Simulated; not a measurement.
# PtNa5O6, a composed functional: a self-consistent calculation at fixed positions

Program: an electronic-structure code (development build), plane waves with its own PAW datasets. The cell is a slab in vacuum. It was generated, and needn't be a real material.

## Input

Lengths are in Å, energies in eV and positions fractional. Keys for the starting density, mixing and convergence are left out.

```yaml
crystal:
  lattice:
    - [5.732777, 0.0, 0.0]
    - [0.999249, -5.739652, 0.0]
    - [0.0, 0.0, 16.347427]
  atoms:
    - { symbol: Pt, position: [0.001155, 0.016464, 0.012121] }
    - { symbol: Na, position: [0.192598, 0.993779, 0.204035] }
    - { symbol: Na, position: [0.082369, 0.495828, 0.110255] }
    - { symbol: Na, position: [0.658661, 0.248638, 0.154556] }
    - { symbol: Na, position: [0.783307, 0.721817, 0.256244] }
    - { symbol: Na, position: [0.583744, 0.739035, 0.070033] }
    - { symbol: O, position: [0.402652, 0.586635, 0.186154] }
    - { symbol: O, position: [0.822991, 0.337671, 0.028947] }
    - { symbol: O, position: [0.896309, 0.883283, 0.103679] }
    - { symbol: O, position: [0.465901, 0.138247, 0.274263] }
    - { symbol: O, position: [0.028292, 0.354107, 0.235006] }
    - { symbol: O, position: [0.275406, 0.109368, 0.073376] }
kpoints:
  mp_grid: { grid: [3, 3, 1], shift: [0.0, 0.5, 0.0] }
magnetization:
  spin_polarized: false
scf:
  occupations: { method: fermi_dirac }
  lower_state_search: "off"
hamiltonian:
  pseudopotentials: { kind: paw }
  xc: { exchange: r2scan, correlation: pbe }
basis:
  ecutwfc: 500
```

## Result

- Free energy: -23376.6954 eV per cell, -1948.0580 eV per atom (its zero depends on the PAW datasets)
- Energy extrapolated to zero smearing: -23376.5067 eV per cell
- Valence electrons: 99
- k-points at the start of the run: 5
- Spin: not polarised

Electrons near each atom are the smooth valence density's integral over a sphere (radii in Å: Pt 1.40, Na 1.40, O 0.95). The spheres may overlap, only waves up to 11 Å⁻¹ are summed, and the values aren't ionic charges.

| Atom | Electrons |
|---|---|
| Pt 1 | 17.11 |
| Na 2 | 8.48 |
| Na 3 | 8.50 |
| Na 4 | 8.38 |
| Na 5 | 8.15 |
| Na 6 | 8.34 |
| O 7 | 5.42 |
| O 8 | 5.55 |
| O 9 | 5.72 |
| O 10 | 5.30 |
| O 11 | 5.38 |
| O 12 | 5.52 |

Long-wave Fourier components of the smooth valence density, as its integral over the cell times exp(-iG·r), in electrons:

| h k l | d, Å | Re | Im |
|---|---|---|---|
| 0 0 1 | 16.347 | 57.4 | -60.2 |
| 0 0 2 | 8.174 | -0.24 | -45.2 |
| 0 1 0 | 5.740 | 14.0 | -4.63 |
| 1 0 0 | 5.648 | 16.7 | 4.18 |
| 0 0 3 | 5.449 | -0.86 | -8.07 |
| 0 1 1 | 5.416 | 10.3 | -4.50 |
| 0 1 -1 | 5.416 | 13.9 | -1.21 |
| 1 0 1 | 5.338 | 17.5 | 1.50 |
| 1 0 -1 | 5.338 | 16.7 | 5.24 |
| 0 1 2 | 4.697 | 10.9 | -0.67 |
| 0 1 -2 | 4.697 | 11.7 | -1.06 |
| 1 0 2 | 4.646 | 13.7 | -0.41 |
| 1 0 -2 | 4.646 | 15.2 | 9.29 |
| 1 1 0 | 4.423 | 2.47 | -10.2 |

This state isn't known to be the ground state.
